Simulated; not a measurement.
# Sc2Cl6, revPBE: a self-consistent calculation at fixed positions

Program: an electronic-structure code (development build), plane waves with its own PAW datasets. The cell is disordered. It was generated, and needn't be a real material.

## Input

Lengths are in Å, energies in eV and positions fractional. Keys for the starting density, mixing and convergence are left out.

```yaml
crystal:
  lattice:
    - [6.207747, 1.793148, -0.861804]
    - [0.470352, 5.425674, -0.219051]
    - [0.987959, -0.504106, 6.705053]
  atoms:
    - { symbol: Sc, position: [0.660085, 0.617636, 0.877577] }
    - { symbol: Sc, position: [0.102278, 0.533324, 0.251957] }
    - { symbol: Cl, position: [0.932484, 0.137912, 0.471167] }
    - { symbol: Cl, position: [0.33309, 0.220176, 0.830845] }
    - { symbol: Cl, position: [0.590902, 0.078614, 0.242228] }
    - { symbol: Cl, position: [0.517759, 0.682012, 0.420072] }
    - { symbol: Cl, position: [0.171734, 0.746986, 0.7012] }
    - { symbol: Cl, position: [0.957342, 0.064256, 0.032962] }
kpoints:
  mp_grid: { grid: [3, 4, 3], shift: [0.0, 0.0, 0.0] }
magnetization:
  spin_polarized: false
scf:
  occupations: { method: fermi_dirac }
  lower_state_search: "off"
hamiltonian:
  pseudopotentials: { kind: paw }
  xc: revpbe
basis:
  ecutwfc: 420
```

## Result

- Free energy: -10774.0879 eV per cell, -1346.7610 eV per atom (its zero depends on the PAW datasets)
- Energy extrapolated to zero smearing: -10773.9421 eV per cell
- Valence electrons: 64
- k-points at the start of the run: 19
- Spin: not polarised

Electrons near each atom are the smooth valence density's integral over a sphere (radii in Å: Sc 1.40, Cl 1.28). The spheres may overlap, only waves up to 11 Å⁻¹ are summed, and the values aren't ionic charges.

| Atom | Electrons |
|---|---|
| Sc 1 | 8.96 |
| Sc 2 | 8.95 |
| Cl 3 | 6.11 |
| Cl 4 | 6.10 |
| Cl 5 | 6.10 |
| Cl 6 | 6.10 |
| Cl 7 | 6.09 |
| Cl 8 | 6.12 |

Long-wave Fourier components of the smooth valence density, as the integral over the cell of the density times exp(-iG·r), in electrons:

| h k l | d, Å | Re | Im |
|---|---|---|---|
| 0 0 1 | 6.759 | 2.45 | -3.05 |
| 1 0 0 | 6.076 | 2.36 | -0.41 |
| 0 1 0 | 5.055 | -2.01 | 3.25 |
| 1 1 0 | 4.842 | 2.06 | -0.97 |
| 1 0 1 | 4.578 | 2.32 | -1.28 |
| 1 0 -1 | 4.462 | -3.30 | 7.16 |
| 0 1 -1 | 4.265 | 3.63 | -1.88 |
| 1 1 -1 | 4.091 | -14.2 | -3.57 |
| 0 1 1 | 3.861 | -3.68 | -2.77 |
| 1 1 1 | 3.798 | 2.95 | 4.08 |
| 0 0 2 | 3.380 | -6.18 | 10.8 |
| 1 -1 0 | 3.337 | 2.14 | 6.72 |
| 2 1 0 | 3.157 | 18.0 | 9.67 |
| 1 -1 1 | 3.096 | 17.0 | 5.32 |

This state isn't known to be the ground state.
